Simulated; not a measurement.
# Li2Co2O4, PBE: a self-consistent calculation at fixed positions

Program: an electronic-structure code (development build), plane waves with its own PAW datasets. The cell is a known structure type with other elements put in, at an estimated volume. It was generated, and needn't be a real material.

## Input

Lengths are in Å, energies in eV and positions fractional. Keys for the starting density, mixing and convergence are left out.

```yaml
crystal:
  lattice:
    - [4.517126, 0.0, 0.0]
    - [0.0, 2.769883, 0.0]
    - [0.0, 0.0, 5.675407]
  atoms:
    - { symbol: Li, position: [0.25, 0.25, 0.083] }
    - { symbol: Li, position: [0.75, 0.75, 0.917] }
    - { symbol: Co, position: [0.25, 0.25, 0.631], spin: 3, spin_axis: [-0.64349, 0.1341, -0.75362] }
    - { symbol: Co, position: [0.75, 0.75, 0.369], spin: 3, spin_axis: [-0.61941, -0.73218, 0.28327] }
    - { symbol: O, position: [0.75, 0.25, 0.141] }
    - { symbol: O, position: [0.25, 0.75, 0.859] }
    - { symbol: O, position: [0.75, 0.25, 0.612] }
    - { symbol: O, position: [0.25, 0.75, 0.388] }
kpoints:
  mp_grid: { grid: [4, 6, 3], shift: [0.0, 0.0, 0.5] }
magnetization:
  noncollinear: true
  spin_orbit: false
scf:
  occupations: { method: fermi_dirac }
hamiltonian:
  pseudopotentials: { kind: paw }
  xc: pbe
basis:
  ecutwfc: 420
```

## Result

- Free energy: -12932.0702 eV per cell, -1616.5088 eV per atom (its zero depends on the PAW datasets)
- Energy extrapolated to zero smearing: -12931.9696 eV per cell
- Valence electrons: 64
- k-points at the start of the run: 24
- Spin: spinor wavefunctions
- Total spin moment of the cell: about (0.0, 0.0, 0.0) μB

Electrons near each atom are the smooth valence density's integral over a sphere (radii in Å: Li 1.40, Co 1.39, O 0.95). The spheres may overlap, only waves up to 11 Å⁻¹ are summed, and the values aren't ionic charges. The spin moments are the program's own, under a smooth weight round each atom that overlaps its neighbours', so an atom can show some of a neighbour's spin and they needn't add up to the total.

| Atom | Electrons | Spin moment (x, y, z), μB |
|---|---|---|
| Li 1 | 3.70 | 0.00, 0.00, 0.00 |
| Li 2 | 3.70 | 0.00, 0.00, 0.00 |
| Co 3 | 17.27 | -0.02, 0.75, -0.89 |
| Co 4 | 17.27 | 0.02, -0.75, 0.89 |
| O 5 | 5.69 | 0.00, -0.10, 0.12 |
| O 6 | 5.69 | 0.00, 0.10, -0.12 |
| O 7 | 5.61 | 0.00, -0.02, 0.03 |
| O 8 | 5.61 | 0.00, 0.02, -0.03 |

Long-wave Fourier components of the smooth valence density, as the integral over the cell of the density times exp(-iG·r), in electrons:

| h k l | d, Å | Re | Im |
|---|---|---|---|
| 0 0 1 | 5.675 | -17.9 | 0.00 |
| 1 0 1 | 3.534 | 18.9 | 0.00 |
| 1 0 -1 | 3.534 | -18.9 | 0.00 |
| 0 0 2 | 2.838 | -0.30 | 0.00 |
| 0 1 1 | 2.489 | 13.7 | 0.00 |
| 0 1 -1 | 2.489 | -13.7 | 0.00 |
| 1 0 2 | 2.403 | -10.1 | 0.00 |
| 1 0 -2 | 2.403 | 10.1 | 0.00 |
| 1 1 0 | 2.361 | -10.3 | 0.00 |
| 1 -1 0 | 2.361 | 10.3 | 0.00 |
| 2 0 0 | 2.259 | -38.2 | 0.00 |
| 1 1 1 | 2.180 | 10.4 | 0.00 |
| 1 1 -1 | 2.180 | 10.4 | 0.00 |
| 1 -1 1 | 2.180 | -10.4 | 0.00 |

This state isn't known to be the ground state.
